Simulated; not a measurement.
# Ni2Si2Ca, HSE06: a self-consistent calculation at fixed positions

Program: an electronic-structure code (development build), plane waves with its own PAW datasets. The cell is strained, with displaced atoms. It was generated, and needn't be a real material.

## Input

Lengths are in Å, energies in eV and positions fractional. Keys for the starting density, mixing and convergence are left out.

```yaml
crystal:
  lattice:
    - [-0.080872, 4.092612, -0.027595]
    - [3.96783, -0.080872, 0.088794]
    - [1.835777, 2.039341, -4.624434]
  atoms:
    - { symbol: Ni, position: [0.242378, 0.735615, 0.508688], spin: 2.0 }
    - { symbol: Ni, position: [0.773915, 0.241271, 0.498008], spin: -2.0 }
    - { symbol: Si, position: [0.389728, 0.340675, 0.242232] }
    - { symbol: Si, position: [0.598617, 0.627953, 0.762174] }
    - { symbol: Ca, position: [0.029992, 0.027045, 0.995949] }
kpoints:
  mp_grid: { grid: [5, 5, 4], shift: [0, 0, 0] }
magnetization:
  spin_polarized: true
scf:
  occupations: { method: fermi_dirac }
hamiltonian:
  pseudopotentials: { kind: paw }
  xc: hse06
basis:
  ecutwfc: 420
```

## Result

- Free energy: -14768.2305 eV per cell, -2953.6461 eV per atom (its zero depends on the PAW datasets)
- Energy extrapolated to zero smearing: -14768.2074 eV per cell
- Valence electrons: 54
- k-points at the start of the run: 51
- Spin: collinear
- Total spin moment of the cell: about 1.3 μB

Electrons near each atom are the smooth valence density's integral over a sphere (radii in Å: Ni 1.38, Si 1.40, Ca 1.40). The spheres may overlap, only waves up to 11 Å⁻¹ are summed, and the values aren't ionic charges. The spin moments are the program's own, from other spheres that don't overlap.

| Atom | Electrons | Spin moment, μB |
|---|---|---|
| Ni 1 | 17.89 | 0.66 |
| Ni 2 | 17.88 | 0.67 |
| Si 3 | 3.71 | 0.01 |
| Si 4 | 3.71 | 0.01 |
| Ca 5 | 8.61 | 0.01 |

Long-wave Fourier components of the smooth valence density, as its integral over the cell times exp(-iG·r), in electrons:

| h k l | d, Å | Re | Im |
|---|---|---|---|
| 0 0 1 | 4.651 | -23.9 | 0.86 |
| 1 0 1 | 3.761 | 2.24 | -1.01 |
| 1 0 0 | 3.727 | 6.65 | -1.51 |
| 0 1 0 | 3.706 | 3.81 | -1.38 |
| 0 1 1 | 3.588 | 3.21 | -1.20 |
| 1 -1 0 | 2.904 | -19.2 | 3.10 |
| 1 1 1 | 2.791 | -19.6 | -1.49 |
| 1 -1 1 | 2.511 | 29.0 | -3.53 |
| 0 1 -1 | 2.497 | 6.61 | -0.71 |
| 1 0 2 | 2.486 | 6.11 | -0.70 |
| 1 0 -1 | 2.456 | 1.79 | -0.85 |
| 1 -1 -1 | 2.418 | 28.7 | -2.68 |
| 1 1 0 | 2.418 | 28.2 | -1.07 |
| 0 1 2 | 2.390 | 6.00 | -0.47 |

This state isn't known to be the ground state.
